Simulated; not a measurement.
# Ti4Re2Si4, a composed functional: a self-consistent calculation at fixed positions

Program: an electronic-structure code (development build), plane waves with its own PAW datasets. The cell is a known structure type with other elements put in, then strained and with its atoms displaced. It was generated, and needn't be a real material.

## Input

Lengths are in Å, energies in eV and positions fractional. Keys for the starting density, mixing and convergence are left out.

```yaml
crystal:
  lattice:
    - [5.964607, -0.067396, 0.161513]
    - [-0.067396, 6.364188, 0.044094]
    - [0.087329, 0.023841, 3.462759]
  atoms:
    - { symbol: Ti, position: [0.184997, 0.677838, 0.53648] }
    - { symbol: Ti, position: [0.307688, 0.187037, 0.494372] }
    - { symbol: Ti, position: [0.825637, 0.298162, 0.499484] }
    - { symbol: Ti, position: [0.687932, 0.801676, 0.520627] }
    - { symbol: Re, position: [0.982074, 0.988706, 0.986402] }
    - { symbol: Re, position: [0.495279, 0.491973, 0.00405] }
    - { symbol: Si, position: [0.382544, 0.875489, 0.068419] }
    - { symbol: Si, position: [0.131635, 0.365823, 0.961475] }
    - { symbol: Si, position: [0.622765, 0.116376, 0.993869] }
    - { symbol: Si, position: [0.885962, 0.598486, 0.998347] }
kpoints:
  mp_grid: { grid: [3, 3, 5], shift: [0.5, 0.5, 0.5] }
magnetization:
  spin_polarized: false
scf:
  occupations: { method: fermi_dirac, width: 0.0952 }
  lower_state_search: "off"
hamiltonian:
  pseudopotentials: { kind: paw }
  xc:
    exchange: { pbe: { weight: 1.0, kappa: 0.604, mu: 0.1772 } }
    correlation: pbe
basis:
  ecutwfc: 420
```

## Result

- Free energy: -34054.5138 eV per cell, -3405.4514 eV per atom (its zero depends on the PAW datasets)
- Energy extrapolated to zero smearing: -34054.4228 eV per cell
- Valence electrons: 94
- k-points at the start of the run: 23
- Spin: not polarised

Electrons near each atom are the smooth valence density's integral over a sphere (radii in Å: Ti 1.40, Re 1.40, Si 1.40). The spheres may overlap, only waves up to 11 Å⁻¹ are summed, and the values aren't ionic charges.

| Atom | Electrons |
|---|---|
| Ti 1 | 11.47 |
| Ti 2 | 11.49 |
| Ti 3 | 11.46 |
| Ti 4 | 11.38 |
| Re 5 | 13.98 |
| Re 6 | 13.99 |
| Si 7 | 4.32 |
| Si 8 | 4.63 |
| Si 9 | 4.51 |
| Si 10 | 4.40 |

Long-wave Fourier components of the smooth valence density, as its integral over the cell times exp(-iG·r), in electrons:

| h k l | d, Å | Re | Im |
|---|---|---|---|
| 0 1 0 | 6.362 | -0.45 | -0.47 |
| 1 0 0 | 5.957 | 1.11 | 0.48 |
| 1 -1 0 | 4.398 | 12.9 | 2.23 |
| 1 1 0 | 4.301 | 11.4 | 2.30 |
| 0 0 1 | 3.459 | -7.36 | 3.01 |
| 0 2 0 | 3.181 | -4.72 | -0.30 |
| 1 0 1 | 3.062 | -0.72 | 2.84 |
| 0 1 1 | 3.058 | -2.13 | 0.27 |
| 0 1 -1 | 3.020 | 2.22 | 0.59 |
| 2 0 0 | 2.979 | -3.56 | 2.66 |
| 1 0 -1 | 2.925 | -1.06 | -0.91 |
| 1 -2 0 | 2.833 | 14.1 | -0.72 |
| 1 2 0 | 2.780 | -14.9 | -0.66 |
| 1 1 1 | 2.761 | 15.6 | 2.97 |

This state isn't known to be the ground state.
